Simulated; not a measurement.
# LaSi2Co2, PBE: a self-consistent calculation at fixed positions

Program: an electronic-structure code (development build), plane waves with its own PAW datasets. The cell is strained, with displaced atoms. It was generated, and needn't be a real material.

## Input

Lengths are in Å, energies in eV and positions fractional. Keys for the starting density, mixing and convergence are left out.

```yaml
crystal:
  lattice:
    - [-0.061774, 4.18209, 0.043061]
    - [3.793257, -0.061774, 0.008866]
    - [1.85462, 2.006144, -5.128397]
  atoms:
    - { symbol: La, position: [0.093916, 0.012516, 0.008975] }
    - { symbol: Si, position: [0.34848, 0.289037, 0.267492] }
    - { symbol: Si, position: [0.604373, 0.571348, 0.798973] }
    - { symbol: Co, position: [0.783545, 0.301801, 0.452183] }
    - { symbol: Co, position: [0.24982, 0.709436, 0.554779] }
kpoints:
  mp_grid: { grid: [5, 5, 4], shift: [0.5, 0.5, 0.5] }
magnetization:
  spin_polarized: false
scf:
  occupations: { method: fermi_dirac, width: 0.0281 }
  lower_state_search: "off"
hamiltonian:
  pseudopotentials: { kind: paw }
  xc: pbe
basis:
  ecutwfc: 420
```

## Result

- Free energy: -17774.9072 eV per cell, -3554.9814 eV per atom (its zero depends on the PAW datasets)
- Energy extrapolated to zero smearing: -17774.9004 eV per cell
- Valence electrons: 53
- k-points at the start of the run: 50
- Spin: not polarised

Electrons near each atom are the smooth valence density's integral over a sphere (radii in Å: La 1.40, Si 1.40, Co 1.39). The spheres may overlap, only waves up to 11 Å⁻¹ are summed, and the values aren't ionic charges.

| Atom | Electrons |
|---|---|
| La 1 | 8.51 |
| Si 2 | 3.87 |
| Si 3 | 3.62 |
| Co 4 | 16.75 |
| Co 5 | 16.80 |

Long-wave Fourier components of the smooth valence density, as its integral over the cell times exp(-iG·r), in electrons:

| h k l | d, Å | Re | Im |
|---|---|---|---|
| 0 0 1 | 5.154 | -20.8 | 0.08 |
| 1 0 0 | 3.902 | 5.25 | -4.05 |
| 1 0 1 | 3.846 | 7.69 | -4.14 |
| 0 1 0 | 3.564 | -4.46 | -1.06 |
| 0 1 1 | 3.553 | 1.63 | -1.33 |
| 1 -1 0 | 2.853 | -19.1 | -0.65 |
| 1 1 1 | 2.766 | -19.7 | 2.36 |
| 1 0 -1 | 2.682 | -6.13 | -0.49 |
| 1 0 2 | 2.627 | -8.83 | -0.42 |
| 0 0 2 | 2.577 | 20.1 | -0.58 |
| 0 1 -1 | 2.552 | 16.7 | 0.25 |
| 0 1 2 | 2.540 | 11.2 | -1.15 |
| 1 -1 -1 | 2.507 | 25.2 | -2.30 |
| 1 -1 1 | 2.485 | 21.9 | -3.26 |

This state isn't known to be the ground state.
